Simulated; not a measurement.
# Li2Cl8Gd2, PBE: a self-consistent calculation at fixed positions

Program: an electronic-structure code (development build), plane waves with its own PAW datasets. The cell matches entry 1535276 of the Crystallography Open Database, at 1.020 times its volume per atom.

## Input

Lengths are in Å, energies in eV and positions fractional. Keys for the starting density, mixing and convergence are left out.

```yaml
crystal:
  lattice:
    - [0.0, 6.506917, 0.0]
    - [6.506917, 0.0, 0.0]
    - [3.253458, 3.253458, -6.626222]
  atoms:
    - { symbol: Li, position: [0.375, 0.125, 0.75] }
    - { symbol: Li, position: [0.625, 0.875, 0.25] }
    - { symbol: Cl, position: [0.8758, 0.6733, 0.0894] }
    - { symbol: Cl, position: [0.1733, 0.0348, 0.5894] }
    - { symbol: Cl, position: [0.5348, 0.2373, 0.0894] }
    - { symbol: Cl, position: [0.7373, 0.3758, 0.5894] }
    - { symbol: Cl, position: [0.1242, 0.3267, 0.9106] }
    - { symbol: Cl, position: [0.8267, 0.9652, 0.4106] }
    - { symbol: Cl, position: [0.4652, 0.7627, 0.9106] }
    - { symbol: Cl, position: [0.2627, 0.6242, 0.4106] }
    - { symbol: Gd, position: [0.875, 0.625, 0.75] }
    - { symbol: Gd, position: [0.125, 0.375, 0.25] }
kpoints:
  mp_grid: { grid: [3, 3, 3], shift: [0.0, 0.0, 0.5] }
magnetization:
  spin_polarized: false
scf:
  occupations: { method: fermi_dirac }
  lower_state_search: "off"
hamiltonian:
  pseudopotentials: { kind: paw }
  xc: pbe
basis:
  ecutwfc: 420
```

## Result

- Free energy: -27719.7399 eV per cell, -2309.9783 eV per atom (its zero depends on the PAW datasets)
- Energy extrapolated to zero smearing: -27718.8865 eV per cell
- Valence electrons: 98
- k-points at the start of the run: 6
- Spin: not polarised

Electrons near each atom are the smooth valence density's integral over a sphere (radii in Å: Li 1.40, Cl 1.28, Gd 1.40). The spheres may overlap, only waves up to 11 Å⁻¹ are summed, and the values aren't ionic charges.

| Atom | Electrons |
|---|---|
| Li 1 | 2.78 |
| Li 2 | 2.78 |
| Cl 3 | 6.24 |
| Cl 4 | 6.24 |
| Cl 5 | 6.24 |
| Cl 6 | 6.24 |
| Cl 7 | 6.24 |
| Cl 8 | 6.24 |
| Cl 9 | 6.24 |
| Cl 10 | 6.24 |
| Gd 11 | 15.64 |
| Gd 12 | 15.64 |

Long-wave Fourier components of the smooth valence density, as the integral over the cell of the density times exp(-iG·r), in electrons:

| h k l | d, Å | Re | Im |
|---|---|---|---|
| 0 1 1 | 5.841 | -19.1 | 0.00 |
| 1 0 1 | 5.841 | -19.1 | 0.00 |
| 0 1 0 | 5.841 | -19.1 | 0.00 |
| 1 0 0 | 5.841 | 19.1 | 0.00 |
| 1 1 2 | 3.779 | 26.7 | 0.00 |
| 1 -1 1 | 3.779 | 26.7 | 0.00 |
| 1 -1 -1 | 3.779 | -26.7 | 0.00 |
| 1 1 0 | 3.779 | -26.7 | 0.00 |
| 0 1 2 | 3.655 | 5.44 | 0.00 |
| 0 1 -1 | 3.655 | 5.44 | 0.00 |
| 1 0 2 | 3.655 | -5.44 | 0.00 |
| 1 0 -1 | 3.655 | 5.44 | 0.00 |
| 0 0 2 | 3.313 | -12.5 | 0.00 |
| 0 2 1 | 3.253 | 3.11 | 0.00 |

This state isn't known to be the ground state. Spin polarisation was switched off, and a magnetic state may lie much lower.
